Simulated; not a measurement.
# DySn6Mn6, r2SCAN: a self-consistent calculation at fixed positions

Program: an electronic-structure code (development build), plane waves with its own PAW datasets. The cell is a known structure type with other elements put in, at an estimated volume. It was generated, and needn't be a real material.

## Input

Lengths are in Å, energies in eV and positions fractional. Keys for the starting density, mixing and convergence are left out.

```yaml
crystal:
  lattice:
    - [2.78621773, 4.82586904, 0.0]
    - [-2.78621773, 4.82586904, 0.0]
    - [0.0, 0.0, 8.70650564]
  atoms:
    - { symbol: Dy, position: [0.0, 0.0, 0.0] }
    - { symbol: Sn, position: [0.3333, 0.3334, 0.5] }
    - { symbol: Sn, position: [0.6666, 0.6667, 0.5] }
    - { symbol: Sn, position: [0.3333, 0.3334, 0.0] }
    - { symbol: Sn, position: [0.6666, 0.6667, 0.0] }
    - { symbol: Sn, position: [0.0, 0.0, 0.3454] }
    - { symbol: Sn, position: [0.0, 0.0, 0.6546] }
    - { symbol: Mn, position: [0.5, 0.5, 0.2501] }
    - { symbol: Mn, position: [0.5, 0.0, 0.2501] }
    - { symbol: Mn, position: [0.0, 0.5, 0.2501] }
    - { symbol: Mn, position: [0.0, 0.5, 0.7499] }
    - { symbol: Mn, position: [0.5, 0.0, 0.7499] }
    - { symbol: Mn, position: [0.5, 0.5, 0.7499] }
kpoints:
  mp_grid: { grid: [4, 4, 2], shift: [0.0, 0.0, 0.5] }
magnetization:
  spin_polarized: false
scf:
  occupations: { method: gaussian, width: 0.0171 }
  lower_state_search: standard
hamiltonian:
  pseudopotentials: { kind: paw }
  xc: r2scan
basis:
  ecutwfc: 500
```

## Result

- Free energy: -70263.4991 eV per cell, -5404.8845 eV per atom (its zero depends on the PAW datasets)
- Energy extrapolated to zero smearing: -70263.4929 eV per cell
- Valence electrons: 194
- k-points at the start of the run: 7
- Spin: not polarised

Electrons near each atom are the smooth valence density's integral over a sphere (radii in Å: Dy 1.40, Sn 1.40, Mn 1.40). The spheres may overlap, only waves up to 11 Å⁻¹ are summed, and the values aren't ionic charges.

| Atom | Electrons |
|---|---|
| Dy 1 | 17.86 |
| Sn 2 | 12.43 |
| Sn 3 | 12.43 |
| Sn 4 | 12.51 |
| Sn 5 | 12.51 |
| Sn 6 | 12.37 |
| Sn 7 | 12.37 |
| Mn 8 | 14.50 |
| Mn 9 | 14.50 |
| Mn 10 | 14.50 |
| Mn 11 | 14.50 |
| Mn 12 | 14.50 |
| Mn 13 | 14.50 |

Long-wave Fourier components of the smooth valence density, as its integral over the cell times exp(-iG·r), in electrons:

| h k l | d, Å | Re | Im |
|---|---|---|---|
| 0 0 1 | 8.707 | 4.00 | 0.00 |
| 0 1 0 | 4.826 | -9.50 | 0.01 |
| 1 0 0 | 4.826 | -9.50 | -0.01 |
| 1 1 0 | 4.826 | -9.49 | 0.00 |
| 0 0 2 | 4.353 | -24.9 | 0.00 |
| 0 1 1 | 4.221 | 3.67 | 0.00 |
| 0 1 -1 | 4.221 | 3.67 | 0.00 |
| 1 0 1 | 4.221 | 3.67 | 0.00 |
| 1 0 -1 | 4.221 | 3.67 | 0.00 |
| 1 1 1 | 4.221 | 3.68 | 0.00 |
| 1 1 -1 | 4.221 | 3.68 | 0.00 |
| 0 1 2 | 3.232 | 11.4 | 0.01 |
| 0 1 -2 | 3.232 | 11.4 | 0.01 |
| 1 0 2 | 3.232 | 11.4 | -0.01 |

This state isn't known to be the ground state.
